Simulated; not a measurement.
# Zn10Eu2, PBE +U: a self-consistent calculation at fixed positions

Program: an electronic-structure code (development build), plane waves with its own PAW datasets. The cell matches entry 1524047 of the Crystallography Open Database, at 1.035 times its volume per atom.

## Input

Lengths are in Å, energies in eV and positions fractional. Keys for the starting density, mixing and convergence are left out.

```yaml
crystal:
  lattice:
    - [2.74967618, 4.76257872, 0.0]
    - [-2.74967618, 4.76257872, 4.36549655]
    - [5.49935236, 0.0, 4.36549655]
  atoms:
    - { symbol: Zn, position: [0.0, 0.6667, 0.3333] }
    - { symbol: Zn, position: [0.5, 0.1667, 0.8333] }
    - { symbol: Zn, position: [0.49995, 0.83335, 0.16665] }
    - { symbol: Zn, position: [0.99995, 0.33335, 0.66665] }
    - { symbol: Eu, position: [0.0, 0.0, 0.0], spin: 7.0 }
    - { symbol: Eu, position: [0.5, 0.5, 0.5], spin: -7.0 }
    - { symbol: Zn, position: [0.0, 0.0, 0.5] }
    - { symbol: Zn, position: [0.5, 0.5, 0.0] }
    - { symbol: Zn, position: [0.25, 0.25, 0.25] }
    - { symbol: Zn, position: [0.75, 0.75, 0.75] }
    - { symbol: Zn, position: [0.0, 0.5, 0.0] }
    - { symbol: Zn, position: [0.5, 0.0, 0.5] }
kpoints:
  mp_grid: { grid: [4, 3, 3], shift: [0.5, 0.0, 0.0] }
magnetization:
  spin_polarized: true
scf:
  occupations: { method: methfessel_paxton, width: 0.0193 }
hamiltonian:
  pseudopotentials: { kind: paw }
  xc: pbe
  hubbard:
    projectors: all-electron-ortho-atomic
    sites: [{ species: Eu, l: f, u_eff: 4.77 }]
basis:
  ecutwfc: 420
```

## Result

- Free energy: -50725.7642 eV per cell, -4227.1470 eV per atom (its zero depends on the PAW datasets)
- Energy extrapolated to zero smearing: -50725.7641 eV per cell
- Valence electrons: 154
- k-points at the start of the run: 18
- Spin: collinear
- Total spin moment of the cell: about 0.0 μB

Electrons near each atom are the smooth valence density's integral over a sphere (radii in Å: Zn 1.40, Eu 1.40). The spheres may overlap, only waves up to 11 Å⁻¹ are summed, and the values aren't ionic charges. The spin moments are the program's own, from other spheres that don't overlap.

| Atom | Electrons | Spin moment, μB |
|---|---|---|
| Zn 1 | 11.34 | 0.00 |
| Zn 2 | 11.34 | 0.00 |
| Zn 3 | 11.34 | 0.00 |
| Zn 4 | 11.34 | 0.00 |
| Eu 5 | 14.88 | 6.90 |
| Eu 6 | 14.88 | -6.90 |
| Zn 7 | 11.27 | 0.00 |
| Zn 8 | 11.27 | 0.00 |
| Zn 9 | 11.26 | 0.00 |
| Zn 10 | 11.26 | 0.00 |
| Zn 11 | 11.27 | 0.00 |
| Zn 12 | 11.27 | 0.00 |

Long-wave Fourier components of the smooth valence density, as its integral over the cell times exp(-iG·r), in electrons:

| h k l | d, Å | Re | Im |
|---|---|---|---|
| 0 1 -1 | 4.763 | -14.6 | 0.01 |
| 1 0 1 | 4.763 | -14.6 | -0.01 |
| 1 1 0 | 4.763 | -14.6 | 0.00 |
| 0 1 1 | 4.365 | 5.23 | 0.00 |
| 0 0 2 | 3.218 | 20.7 | -0.01 |
| 0 2 0 | 3.218 | 20.7 | 0.01 |
| 1 1 2 | 3.218 | 20.7 | -0.01 |
| 1 -1 0 | 3.218 | 20.7 | -0.01 |
| 1 0 -1 | 3.218 | 20.7 | 0.00 |
| 1 2 1 | 3.218 | 20.7 | 0.00 |
| 1 -1 2 | 2.750 | 33.9 | 0.02 |
| 1 2 -1 | 2.750 | 33.9 | -0.01 |
| 2 1 1 | 2.750 | 33.9 | 0.01 |
| 0 2 -2 | 2.381 | 44.5 | 0.01 |

This state isn't known to be the ground state.
